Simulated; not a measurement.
# BrNC7H4, PBE: a self-consistent calculation at fixed positions

Program: an electronic-structure code (development build), plane waves with its own PAW datasets. The cell is disordered. It was generated, and needn't be a real material.

## Input

Lengths are in Å, energies in eV and positions fractional. Keys for the starting density, mixing and convergence are left out.

```yaml
crystal:
  lattice:
    - [5.715556, -0.876768, -0.483097]
    - [-0.070292, 6.052309, -0.932968]
    - [-1.147731, 0.028562, 5.401305]
  atoms:
    - { symbol: Br, position: [0.710531, 0.233264, 0.548178] }
    - { symbol: "N", position: [0.838297, 0.831157, 0.724139] }
    - { symbol: C, position: [0.09731, 0.583574, 0.50143] }
    - { symbol: C, position: [0.866195, 0.565842, 0.030109] }
    - { symbol: C, position: [0.86046, 0.136391, 0.08649] }
    - { symbol: H, position: [0.550886, 0.300543, 0.04232] }
    - { symbol: H, position: [0.514728, 0.695627, 0.908029] }
    - { symbol: C, position: [0.574976, 0.612947, 0.29262] }
    - { symbol: C, position: [0.298286, 0.981775, 0.954001] }
    - { symbol: H, position: [0.312109, 0.363752, 0.367979] }
    - { symbol: H, position: [0.303773, 0.819548, 0.277904] }
    - { symbol: C, position: [0.210095, 0.412969, 0.903669] }
    - { symbol: C, position: [0.101015, 0.998385, 0.480856] }
kpoints:
  mp_grid: { grid: [4, 3, 4], shift: [0.0, 0.5, 0.5] }
magnetization:
  spin_polarized: false
scf:
  occupations: { method: fermi_dirac }
  lower_state_search: "off"
hamiltonian:
  pseudopotentials: { kind: paw }
  xc: pbe
basis:
  ecutwfc: 420
```

## Result

- Free energy: -4936.2233 eV per cell, -379.7095 eV per atom (its zero depends on the PAW datasets)
- Energy extrapolated to zero smearing: -4936.0925 eV per cell
- Valence electrons: 44
- k-points at the start of the run: 24
- Spin: not polarised

Electrons near each atom are the smooth valence density's integral over a sphere (radii in Å: Br 1.40, N 1.02, C 1.06, H 0.66). The spheres may overlap, only waves up to 11 Å⁻¹ are summed, and the values aren't ionic charges.

| Atom | Electrons |
|---|---|
| Br 1 | 5.77 |
| N 2 | 4.10 |
| C 3 | 2.85 |
| C 4 | 2.86 |
| C 5 | 2.84 |
| H 6 | 0.42 |
| H 7 | 0.41 |
| C 8 | 2.88 |
| C 9 | 2.84 |
| H 10 | 0.41 |
| H 11 | 0.42 |
| C 12 | 2.87 |
| C 13 | 2.86 |

Long-wave Fourier components of the smooth valence density, as its integral over the cell times exp(-iG·r), in electrons:

| h k l | d, Å | Re | Im |
|---|---|---|---|
| 0 1 0 | 5.941 | -0.49 | -0.08 |
| 1 0 0 | 5.447 | 5.29 | 3.95 |
| 0 0 1 | 5.189 | -0.49 | 1.68 |
| 1 0 -1 | 4.537 | -0.25 | -4.99 |
| 1 -1 0 | 4.484 | 0.37 | -1.32 |
| 0 1 -1 | 4.349 | -0.18 | -2.52 |
| 1 1 0 | 3.668 | 2.30 | 1.27 |
| 1 1 -1 | 3.613 | 0.38 | 0.06 |
| 1 -1 -1 | 3.599 | 0.73 | 0.20 |
| 0 1 1 | 3.579 | -1.74 | 2.42 |
| 1 0 1 | 3.278 | -1.76 | 1.47 |
| 1 -1 1 | 3.219 | 1.26 | 1.61 |
| 0 2 0 | 2.971 | 1.84 | -1.91 |
| 1 -2 0 | 2.858 | -0.52 | -6.70 |

This state isn't known to be the ground state.
